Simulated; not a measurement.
# RbTa3F10Ca2, a composed functional: a self-consistent calculation at fixed positions

Program: an electronic-structure code (development build), plane waves with its own PAW datasets. The cell is a known structure type with other elements put in, then strained and with its atoms displaced. It was generated, and needn't be a real material.

## Input

Lengths are in Å, energies in eV and positions fractional. Keys for the starting density, mixing and convergence are left out.

```yaml
crystal:
  lattice:
    - [4.02703, 0.106617, -0.029037]
    - [0.106617, 3.945326, 0.014692]
    - [-0.114573, 0.05797, 16.525222]
  atoms:
    - { symbol: Rb, position: [0.491578, 0.489938, 0.500598] }
    - { symbol: Ta, position: [0.008248, 3.8e-05, 0.99846] }
    - { symbol: Ta, position: [0.006442, 0.002715, 0.278267] }
    - { symbol: Ta, position: [0.003392, 0.999316, 0.719286] }
    - { symbol: F, position: [0.988085, 0.493844, 0.251991] }
    - { symbol: F, position: [0.503038, 0.008932, 0.254248] }
    - { symbol: F, position: [0.998512, 0.498638, 0.747121] }
    - { symbol: F, position: [0.510837, 0.001479, 0.743902] }
    - { symbol: F, position: [0.997218, 0.98521, 0.125125] }
    - { symbol: F, position: [0.001769, 0.000387, 0.874573] }
    - { symbol: F, position: [0.004856, 0.005547, 0.391069] }
    - { symbol: F, position: [0.001985, 0.010214, 0.609337] }
    - { symbol: Ca, position: [0.512349, 0.501808, 0.147533] }
    - { symbol: Ca, position: [0.507346, 0.496749, 0.853672] }
    - { symbol: F, position: [0.008345, 0.499048, 0.001266] }
    - { symbol: F, position: [0.50504, 0.009928, 0.999777] }
kpoints:
  mp_grid: { grid: [5, 5, 1], shift: [0.0, 0.5, 0.0] }
magnetization:
  spin_polarized: false
scf:
  occupations: { method: fermi_dirac }
  lower_state_search: "off"
hamiltonian:
  pseudopotentials: { kind: paw }
  xc:
    exchange: { pbe: { weight: 1.0, kappa: 0.644, mu: 0.2621 } }
    correlation: lyp
basis:
  ecutwfc: 420
```

## Result

- Free energy: -44974.2318 eV per cell, -2810.8895 eV per atom (its zero depends on the PAW datasets)
- Energy extrapolated to zero smearing: -44973.9509 eV per cell
- Valence electrons: 138
- k-points at the start of the run: 13
- Spin: not polarised

Electrons near each atom are the smooth valence density's integral over a sphere (radii in Å: Rb 1.40, Ta 1.40, F 0.96, Ca 1.40). The spheres may overlap, only waves up to 11 Å⁻¹ are summed, and the values aren't ionic charges.

| Atom | Electrons |
|---|---|
| Rb 1 | 7.42 |
| Ta 2 | 11.88 |
| Ta 3 | 11.81 |
| Ta 4 | 11.89 |
| F 5 | 6.82 |
| F 6 | 6.80 |
| F 7 | 6.81 |
| F 8 | 6.80 |
| F 9 | 6.73 |
| F 10 | 6.74 |
| F 11 | 6.75 |
| F 12 | 6.78 |
| Ca 13 | 8.45 |
| Ca 14 | 8.45 |
| F 15 | 6.83 |
| F 16 | 6.80 |

Long-wave Fourier components of the smooth valence density, as its integral over the cell times exp(-iG·r), in electrons:

| h k l | d, Å | Re | Im |
|---|---|---|---|
| 0 0 1 | 16.524 | 23.3 | 0.05 |
| 0 0 2 | 8.262 | -17.9 | -0.45 |
| 0 0 3 | 5.508 | 11.2 | 0.63 |
| 0 0 4 | 4.131 | 28.3 | 1.14 |
| 1 0 0 | 4.022 | 30.8 | 0.23 |
| 0 1 0 | 3.941 | 30.6 | -1.64 |
| 1 0 -1 | 3.921 | 1.83 | 0.49 |
| 1 0 1 | 3.895 | 2.14 | 0.55 |
| 0 1 1 | 3.840 | 1.58 | 0.90 |
| 0 1 -1 | 3.827 | 1.45 | 0.63 |
| 1 0 -2 | 3.637 | -6.56 | -1.50 |
| 1 0 2 | 3.596 | -5.39 | -1.71 |
| 0 1 2 | 3.568 | -5.22 | -0.07 |
| 0 1 -2 | 3.546 | -6.49 | -0.11 |

This state isn't known to be the ground state.
